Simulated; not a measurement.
# NaAuF6, r2SCAN: a self-consistent calculation at fixed positions

Program: an electronic-structure code (development build), plane waves with its own PAW datasets. The cell is a known structure type with other elements put in, at an estimated volume. It was generated, and needn't be a real material.

## Input

Lengths are in Å, energies in eV and positions fractional. Keys for the starting density, mixing and convergence are left out.

```yaml
crystal:
  lattice:
    - [3.561965, 2.056503, 2.317302]
    - [-3.561965, 2.056503, 2.317302]
    - [0.0, -4.113006, 2.317302]
  atoms:
    - { symbol: Na, position: [0.5, 0.5001, 0.5] }
    - { symbol: Au, position: [0.0, 0.0, 0.0] }
    - { symbol: F, position: [0.2787, 0.2787, 0.9493] }
    - { symbol: F, position: [0.9493, 0.2787, 0.2787] }
    - { symbol: F, position: [0.2787, 0.9493, 0.2787] }
    - { symbol: F, position: [0.0507, 0.7213, 0.7213] }
    - { symbol: F, position: [0.7213, 0.7213, 0.0507] }
    - { symbol: F, position: [0.7213, 0.0507, 0.7213] }
kpoints:
  mp_grid: { grid: [4, 4, 4], shift: [0.0, 0.0, 0.0] }
magnetization:
  spin_polarized: false
scf:
  occupations: { method: gaussian, width: 0.0111 }
  lower_state_search: "off"
hamiltonian:
  pseudopotentials: { kind: paw }
  xc: r2scan
basis:
  ecutwfc: 500
```

## Result

- Free energy: -19504.5397 eV per cell, -2438.0675 eV per atom (its zero depends on the PAW datasets)
- Energy extrapolated to zero smearing: -19504.5397 eV per cell
- Valence electrons: 70
- k-points at the start of the run: 24
- Spin: not polarised

Electrons near each atom are the smooth valence density's integral over a sphere (radii in Å: Na 1.40, Au 1.40, F 0.96). The spheres may overlap, only waves up to 11 Å⁻¹ are summed, and the values aren't ionic charges.

| Atom | Electrons |
|---|---|
| Na 1 | 8.11 |
| Au 2 | 20.19 |
| F 3 | 6.82 |
| F 4 | 6.82 |
| F 5 | 6.82 |
| F 6 | 6.82 |
| F 7 | 6.82 |
| F 8 | 6.82 |

Long-wave Fourier components of the smooth valence density, as its integral over the cell times exp(-iG·r), in electrons:

| h k l | d, Å | Re | Im |
|---|---|---|---|
| 0 0 1 | 4.614 | 14.6 | 0.00 |
| 1 0 0 | 4.614 | 14.6 | 0.00 |
| 0 1 0 | 4.614 | 14.6 | 0.00 |
| 1 0 -1 | 3.562 | 20.3 | 0.00 |
| 0 1 -1 | 3.562 | 20.3 | 0.00 |
| 1 -1 0 | 3.562 | 20.3 | 0.00 |
| 0 1 1 | 3.028 | 10.8 | 0.00 |
| 1 1 0 | 3.028 | 10.8 | 0.00 |
| 1 0 1 | 3.028 | 10.8 | 0.00 |
| 1 1 -1 | 2.820 | 16.0 | 0.00 |
| 1 -1 -1 | 2.820 | 16.0 | 0.00 |
| 1 -1 1 | 2.820 | 16.0 | 0.00 |
| 1 1 1 | 2.317 | -24.7 | 0.00 |
| 0 0 2 | 2.307 | 4.65 | 0.00 |

This state isn't known to be the ground state.
